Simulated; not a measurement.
# Sb2Lu2, PBE: a self-consistent calculation at fixed positions

Program: an electronic-structure code (development build), plane waves with its own PAW datasets. The cell is a known structure type with other elements put in, then strained and with its atoms displaced. It was generated, and needn't be a real material.

## Input

Lengths are in Å, energies in eV and positions fractional. Keys for the starting density, mixing and convergence are left out.

```yaml
crystal:
  lattice:
    - [0.013862, 3.755309, 3.744261]
    - [3.750789, 0.011165, 3.746957]
    - [3.760716, 3.767933, 0.001238]
  atoms:
    - { symbol: Sb, position: [0.012674, 0.975978, 0.017623] }
    - { symbol: Sb, position: [0.252554, 0.25775, 0.248964] }
    - { symbol: Lu, position: [0.534804, 0.572518, 0.416282] }
    - { symbol: Lu, position: [0.727015, 0.752848, 0.745626] }
kpoints:
  mp_grid: { grid: [4, 4, 4], shift: [0.5, 0.0, 0.5] }
magnetization:
  spin_polarized: false
scf:
  occupations: { method: fermi_dirac }
  lower_state_search: "off"
hamiltonian:
  pseudopotentials: { kind: paw }
  xc: pbe
basis:
  ecutwfc: 420
```

## Result

- Free energy: -42434.2607 eV per cell, -10608.5652 eV per atom (its zero depends on the PAW datasets)
- Energy extrapolated to zero smearing: -42434.2106 eV per cell
- Valence electrons: 80
- k-points at the start of the run: 32
- Spin: not polarised

Electrons near each atom are the smooth valence density's integral over a sphere (radii in Å: Sb 1.40, Lu 1.40). The spheres may overlap, only waves up to 11 Å⁻¹ are summed, and the values aren't ionic charges.

| Atom | Electrons |
|---|---|
| Sb 1 | 13.10 |
| Sb 2 | 13.10 |
| Lu 3 | 22.95 |
| Lu 4 | 22.92 |

Long-wave Fourier components of the smooth valence density, as its integral over the cell times exp(-iG·r), in electrons:

| h k l | d, Å | Re | Im |
|---|---|---|---|
| 1 1 1 | 4.340 | -4.96 | -6.17 |
| 0 0 1 | 4.338 | -6.75 | -2.56 |
| 0 1 0 | 4.323 | -7.21 | 19.7 |
| 1 0 0 | 4.319 | -11.7 | 12.3 |
| 1 0 1 | 3.756 | -0.80 | 0.66 |
| 0 1 1 | 3.749 | -0.03 | 2.03 |
| 1 1 0 | 3.745 | -4.08 | -13.1 |
| 1 1 2 | 2.662 | 46.2 | 7.13 |
| 0 1 -1 | 2.652 | 40.2 | -12.3 |
| 2 1 1 | 2.651 | 45.7 | -2.55 |
| 1 2 1 | 2.651 | 44.5 | -6.80 |
| 1 0 -1 | 2.648 | 43.1 | -8.86 |
| 1 -1 0 | 2.645 | 46.6 | 4.75 |
| 1 0 2 | 2.268 | -0.23 | -19.5 |

This state isn't known to be the ground state.
